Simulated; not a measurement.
# YbS, a composed functional: a self-consistent calculation at fixed positions

Program: an electronic-structure code (development build), plane waves with its own PAW datasets. The cell is a known structure type with other elements put in, at an estimated volume. It was generated, and needn't be a real material.

## Input

Lengths are in Å, energies in eV and positions fractional. Keys for the starting density, mixing and convergence are left out.

```yaml
crystal:
  lattice:
    - [0.0, 2.75808, 2.75808]
    - [2.75808, 0.0, 2.75808]
    - [2.75808, 2.75808, 0.0]
  atoms:
    - { symbol: Yb, position: [0.5, 0.5, 0.5], spin: 1.0 }
    - { symbol: S, position: [0.0, 0.0, 0.0] }
kpoints:
  mp_grid: { grid: [3, 3, 3], shift: [0, 0, 0] }
magnetization:
  spin_polarized: true
scf:
  occupations: { method: methfessel_paxton, width: 0.271 }
hamiltonian:
  pseudopotentials: { kind: paw }
  xc:
    exchange: pbe
    correlation: pbe
    exx: { coeff: 0.499, omega: 0.225 }
basis:
  ecutwfc: 420
```

## Result

The hybrid ran on the mesh above. Its free energy and density were then corrected to a 6×6×6 mesh, by adding the change that a PBE run showed between the two meshes.

- Free energy: -14700.9193 eV per cell, -7350.4596 eV per atom (its zero depends on the PAW datasets)
- Valence electrons: 30
- k-points at the start of the run: 4
- Spin: collinear, with every site's spin moment under 0.01 μB

Electrons near each atom are the smooth valence density's integral over a sphere (radii in Å: Yb 1.40, S 1.32). The spheres may overlap, only waves up to 11 Å⁻¹ are summed, and the values aren't ionic charges.

| Atom | Electrons |
|---|---|
| Yb 1 | 22.25 |
| S 2 | 5.57 |

Long-wave Fourier components of the smooth valence density, as its integral over the cell times exp(-iG·r), in electrons:

| h k l | d, Å | Re | Im |
|---|---|---|---|
| 0 1 0 | 3.185 | -14.2 | 0.00 |
| 1 0 0 | 3.185 | -14.2 | 0.00 |
| 1 1 1 | 3.185 | -14.2 | 0.00 |
| 0 0 1 | 3.185 | -14.2 | 0.00 |
| 0 1 1 | 2.758 | 18.2 | 0.00 |
| 1 0 1 | 2.758 | 18.2 | 0.00 |
| 1 1 0 | 2.758 | 18.2 | 0.00 |
| 0 1 -1 | 1.950 | 12.4 | 0.00 |
| 1 0 -1 | 1.950 | 12.4 | 0.00 |
| 1 1 2 | 1.950 | 12.4 | 0.00 |
| 1 2 1 | 1.950 | 12.4 | 0.00 |
| 1 -1 0 | 1.950 | 12.4 | 0.00 |
| 2 1 1 | 1.950 | 12.4 | 0.00 |
| 1 2 2 | 1.663 | -9.45 | 0.00 |

This state isn't known to be the ground state.
